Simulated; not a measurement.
# P2Co2Nb8, PBE: a self-consistent calculation at fixed positions

Program: an electronic-structure code (development build), plane waves with its own PAW datasets. The cell is disordered. It was generated, and needn't be a real material.

## Input

Lengths are in Å, energies in eV and positions fractional. Keys for the starting density, mixing and convergence are left out.

```yaml
crystal:
  lattice:
    - [6.373903, 0.420052, 0.151751]
    - [-0.861561, 4.457793, -0.090717]
    - [0.203746, 0.916381, 6.749484]
  atoms:
    - { symbol: P, position: [0.653362, 0.356965, 0.391226] }
    - { symbol: P, position: [0.495049, 0.830404, 0.806463] }
    - { symbol: Co, position: [0.233246, 0.007718, 0.224574] }
    - { symbol: Co, position: [0.58428, 0.127356, 0.131604] }
    - { symbol: Nb, position: [0.831753, 0.102718, 0.846834] }
    - { symbol: Nb, position: [0.424095, 0.590407, 0.13245] }
    - { symbol: Nb, position: [0.3045, 0.295902, 0.72398] }
    - { symbol: Nb, position: [0.122082, 0.726338, 0.892485] }
    - { symbol: Nb, position: [0.492506, 0.847519, 0.462373] }
    - { symbol: Nb, position: [0.855894, 0.790876, 0.209042] }
    - { symbol: Nb, position: [0.985104, 0.190366, 0.46293] }
    - { symbol: Nb, position: [0.822596, 0.633581, 0.631821] }
kpoints:
  mp_grid: { grid: [3, 4, 3], shift: [0.0, 0.0, 0.0] }
magnetization:
  spin_polarized: false
scf:
  occupations: { method: fermi_dirac }
  lower_state_search: "off"
hamiltonian:
  pseudopotentials: { kind: paw }
  xc: pbe
basis:
  ecutwfc: 420
```

## Result

- Free energy: -48177.6905 eV per cell, -4014.8075 eV per atom (its zero depends on the PAW datasets)
- Energy extrapolated to zero smearing: -48177.4947 eV per cell
- Valence electrons: 148
- k-points at the start of the run: 19
- Spin: not polarised

Electrons near each atom are the smooth valence density's integral over a sphere (radii in Å: P 1.39, Co 1.39, Nb 1.40). The spheres may overlap, only waves up to 11 Å⁻¹ are summed, and the values aren't ionic charges.

| Atom | Electrons |
|---|---|
| P 1 | 5.54 |
| P 2 | 5.45 |
| Co 3 | 17.05 |
| Co 4 | 17.49 |
| Nb 5 | 11.79 |
| Nb 6 | 11.79 |
| Nb 7 | 11.39 |
| Nb 8 | 11.77 |
| Nb 9 | 11.90 |
| Nb 10 | 11.75 |
| Nb 11 | 11.70 |
| Nb 12 | 11.84 |

Long-wave Fourier components of the smooth valence density, as its integral over the cell times exp(-iG·r), in electrons:

| h k l | d, Å | Re | Im |
|---|---|---|---|
| 0 0 1 | 6.756 | 5.87 | -14.9 |
| 1 0 0 | 6.321 | -6.64 | 1.05 |
| 1 0 1 | 4.803 | -9.75 | 9.16 |
| 0 1 0 | 4.475 | 25.1 | 4.06 |
| 1 0 -1 | 4.449 | -3.26 | -20.3 |
| 0 1 1 | 3.947 | 7.69 | -16.8 |
| 1 -1 0 | 3.905 | -0.34 | -3.86 |
| 0 1 -1 | 3.547 | 3.82 | 20.7 |
| 1 -1 -1 | 3.462 | 1.53 | -8.77 |
| 1 1 0 | 3.443 | -0.90 | 1.28 |
| 0 0 2 | 3.378 | -17.7 | -13.7 |
| 1 -1 1 | 3.305 | -21.1 | -3.12 |
| 1 1 1 | 3.244 | 4.79 | 22.1 |
| 2 0 0 | 3.160 | -1.81 | 8.30 |

This state isn't known to be the ground state.
